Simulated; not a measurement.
# Ga2H2Ge2Ca2, PBE: a self-consistent calculation at fixed positions

Program: an electronic-structure code (development build), plane waves with its own PAW datasets. The cell is strained, with displaced atoms. It was generated, and needn't be a real material.

## Input

Lengths are in Å, energies in eV and positions fractional. Keys for the starting density, mixing and convergence are left out.

```yaml
crystal:
  lattice:
    - [6.147822, 3.449356, -0.216713]
    - [-2.175507, 3.667999, 0.05972]
    - [-0.159814, -0.012534, 4.862482]
  atoms:
    - { symbol: Ga, position: [0.332145, 0.995478, 0.536548] }
    - { symbol: Ga, position: [0.832022, 0.516497, 0.573184] }
    - { symbol: H, position: [0.326116, 0.999323, 0.934755] }
    - { symbol: H, position: [0.833955, 0.484042, 0.932462] }
    - { symbol: Ge, position: [0.171803, 0.501163, 0.408234] }
    - { symbol: Ge, position: [0.674868, 0.01938, 0.429209] }
    - { symbol: Ca, position: [0.992092, 0.011384, 0.001849] }
    - { symbol: Ca, position: [0.513884, 0.498042, 0.01168] }
kpoints:
  mp_grid: { grid: [3, 4, 4], shift: [0.0, 0.0, 0.5] }
magnetization:
  spin_polarized: false
scf:
  occupations: { method: fermi_dirac }
  lower_state_search: "off"
hamiltonian:
  pseudopotentials: { kind: paw }
  xc: pbe
basis:
  ecutwfc: 420
```

## Result

- Free energy: -19824.5706 eV per cell, -2478.0713 eV per atom (its zero depends on the PAW datasets)
- Energy extrapolated to zero smearing: -19824.5609 eV per cell
- Valence electrons: 76
- k-points at the start of the run: 24
- Spin: not polarised

Electrons near each atom are the smooth valence density's integral over a sphere (radii in Å: Ga 1.40, H 0.66, Ge 1.40, Ca 1.40). The spheres may overlap, only waves up to 11 Å⁻¹ are summed, and the values aren't ionic charges.

| Atom | Electrons |
|---|---|
| Ga 1 | 12.16 |
| Ga 2 | 12.23 |
| H 3 | 0.63 |
| H 4 | 0.67 |
| Ge 5 | 13.04 |
| Ge 6 | 13.10 |
| Ca 7 | 8.45 |
| Ca 8 | 8.41 |

Long-wave Fourier components of the smooth valence density, as its integral over the cell times exp(-iG·r), in electrons:

| h k l | d, Å | Re | Im |
|---|---|---|---|
| 1 0 0 | 7.038 | 0.29 | 1.27 |
| 0 0 1 | 4.854 | -24.7 | -4.20 |
| 0 1 0 | 4.262 | -0.03 | -0.60 |
| 1 0 -1 | 4.113 | 3.67 | 0.02 |
| 1 0 1 | 3.889 | -2.31 | 1.69 |
| 1 -1 0 | 3.683 | -8.48 | -0.50 |
| 1 1 0 | 3.610 | -7.07 | 0.65 |
| 2 0 0 | 3.519 | -10.6 | 0.32 |
| 0 1 1 | 3.247 | -2.31 | -1.14 |
| 0 1 -1 | 3.161 | -0.36 | -0.18 |
| 1 -1 -1 | 3.015 | 13.0 | -1.81 |
| 2 0 -1 | 2.934 | 41.7 | -1.52 |
| 1 1 -1 | 2.907 | 11.7 | -2.49 |
| 1 1 1 | 2.886 | 39.4 | -2.70 |

This state isn't known to be the ground state.
